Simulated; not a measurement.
# CoBr2, r2SCAN: a self-consistent calculation at fixed positions

Program: an electronic-structure code (development build), plane waves with its own PAW datasets. The cell is a known structure type with other elements put in, at an estimated volume. It was generated, and needn't be a real material.

## Input

Lengths are in Å, energies in eV and positions fractional. Keys for the starting density, mixing and convergence are left out.

```yaml
crystal:
  lattice:
    - [0.014785, -1.928002, 3.127792]
    - [1.054623, -1.614057, -3.127792]
    - [5.346016, 1.614057, 3.127792]
  atoms:
    - { symbol: Co, position: [0.0, 0.0, 0.0] }
    - { symbol: Br, position: [0.75, 0.25, 0.75] }
    - { symbol: Br, position: [0.25, 0.75, 0.25] }
kpoints:
  mp_grid: { grid: [6, 6, 3], shift: [0.5, 0.5, 0.0] }
magnetization:
  spin_polarized: false
scf:
  occupations: { method: fermi_dirac, width: 0.0647 }
  lower_state_search: "off"
hamiltonian:
  pseudopotentials: { kind: paw }
  xc: r2scan
basis:
  ecutwfc: 500
```

## Result

- Free energy: -10717.7226 eV per cell, -3572.5742 eV per atom (its zero depends on the PAW datasets)
- Energy extrapolated to zero smearing: -10717.6799 eV per cell
- Valence electrons: 31
- k-points at the start of the run: 33
- Spin: not polarised

Electrons near each atom are the smooth valence density's integral over a sphere (radii in Å: Co 1.39, Br 1.40). The spheres may overlap, only waves up to 11 Å⁻¹ are summed, and the values aren't ionic charges.

| Atom | Electrons |
|---|---|
| Co 1 | 16.17 |
| Br 2 | 6.05 |
| Br 3 | 6.05 |

Long-wave Fourier components of the smooth valence density, as the integral over the cell of the density times exp(-iG·r), in electrons:

| h k l | d, Å | Re | Im |
|---|---|---|---|
| 0 0 1 | 6.037 | 15.5 | 0.00 |
| 1 0 0 | 3.148 | 12.8 | 0.00 |
| 0 1 0 | 3.148 | 12.8 | 0.00 |
| 1 -1 1 | 3.128 | 12.8 | 0.00 |
| 0 0 2 | 3.019 | 6.85 | 0.00 |
| 1 0 1 | 3.015 | 6.84 | 0.00 |
| 0 1 -1 | 3.015 | 6.84 | 0.00 |
| 1 -1 0 | 2.994 | 6.87 | 0.00 |
| 0 1 1 | 2.611 | 15.8 | 0.00 |
| 1 0 -1 | 2.611 | 15.8 | 0.00 |
| 1 -1 2 | 2.601 | 15.7 | 0.00 |
| 1 0 2 | 2.398 | 11.0 | 0.00 |
| 0 1 -2 | 2.398 | 11.0 | 0.00 |
| 1 -1 -1 | 2.385 | 10.9 | 0.00 |

This state isn't known to be the ground state. Spin polarisation was switched off, and a magnetic state may lie much lower.
